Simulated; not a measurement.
# La2O2I2, PBE: a self-consistent calculation at fixed positions

Program: an electronic-structure code (development build), plane waves with its own PAW datasets. The cell is a slab in vacuum. It was generated, and needn't be a real material.

## Input

Lengths are in Å, energies in eV and positions fractional. Keys for the starting density, mixing and convergence are left out.

```yaml
crystal:
  lattice:
    - [4.084205, 0.0, 0.0]
    - [0.048783, 4.064661, 0.0]
    - [0.0, 0.0, 23.89470523]
  atoms:
    - { symbol: La, position: [0.009185, 0.510512, 0.4529133] }
    - { symbol: La, position: [0.491208, 0.025234, 0.35572734] }
    - { symbol: O, position: [0.995636, 0.00504, 0.4039191] }
    - { symbol: O, position: [0.505224, 0.519731, 0.40021128] }
    - { symbol: I, position: [0.067358, 0.547191, 0.64427266] }
    - { symbol: I, position: [0.549876, 0.050947, 0.53063702] }
kpoints:
  mp_grid: { grid: [5, 5, 1], shift: [0.5, 0.5, 0.0] }
magnetization:
  spin_polarized: false
scf:
  occupations: { method: cold, width: 0.1058 }
  lower_state_search: "off"
hamiltonian:
  pseudopotentials: { kind: paw }
  xc: pbe
efield:
  axis: 3
  dipole_correction: true
basis:
  ecutwfc: 420
```

## Result

- Free energy: -28668.6202 eV per cell, -4778.1034 eV per atom (its zero depends on the PAW datasets)
- Energy extrapolated to zero smearing: -28668.6112 eV per cell
- Valence electrons: 68
- k-points at the start of the run: 13
- Spin: not polarised

Electrons near each atom are the smooth valence density's integral over a sphere (radii in Å: La 1.40, O 0.95, I 1.40). The spheres may overlap, only waves up to 11 Å⁻¹ are summed, and the values aren't ionic charges.

| Atom | Electrons |
|---|---|
| La 1 | 8.29 |
| La 2 | 8.35 |
| O 3 | 5.73 |
| O 4 | 5.73 |
| I 5 | 14.93 |
| I 6 | 15.12 |

Long-wave Fourier components of the smooth valence density, as its integral over the cell times exp(-iG·r), in electrons:

| h k l | d, Å | Re | Im |
|---|---|---|---|
| 0 0 1 | 23.895 | -53.6 | -1.98 |
| 0 0 2 | 11.947 | 21.2 | 4.56 |
| 0 0 3 | 7.965 | 6.84 | -7.24 |
| 0 0 4 | 5.974 | -15.4 | 7.62 |
| 0 0 5 | 4.779 | 6.33 | -3.02 |
| 1 0 0 | 4.084 | -0.49 | -1.61 |
| 0 1 0 | 4.065 | -0.10 | -0.37 |
| 1 0 1 | 4.026 | 5.69 | 9.28 |
| 1 0 -1 | 4.026 | -0.53 | -10.0 |
| 0 1 1 | 4.007 | -4.79 | -8.41 |
| 0 1 -1 | 4.007 | 0.09 | 11.3 |
| 0 0 6 | 3.982 | 6.98 | -6.23 |
| 1 0 2 | 3.864 | -10.4 | -4.27 |
| 1 0 -2 | 3.864 | -3.91 | 13.4 |

This state isn't known to be the ground state.
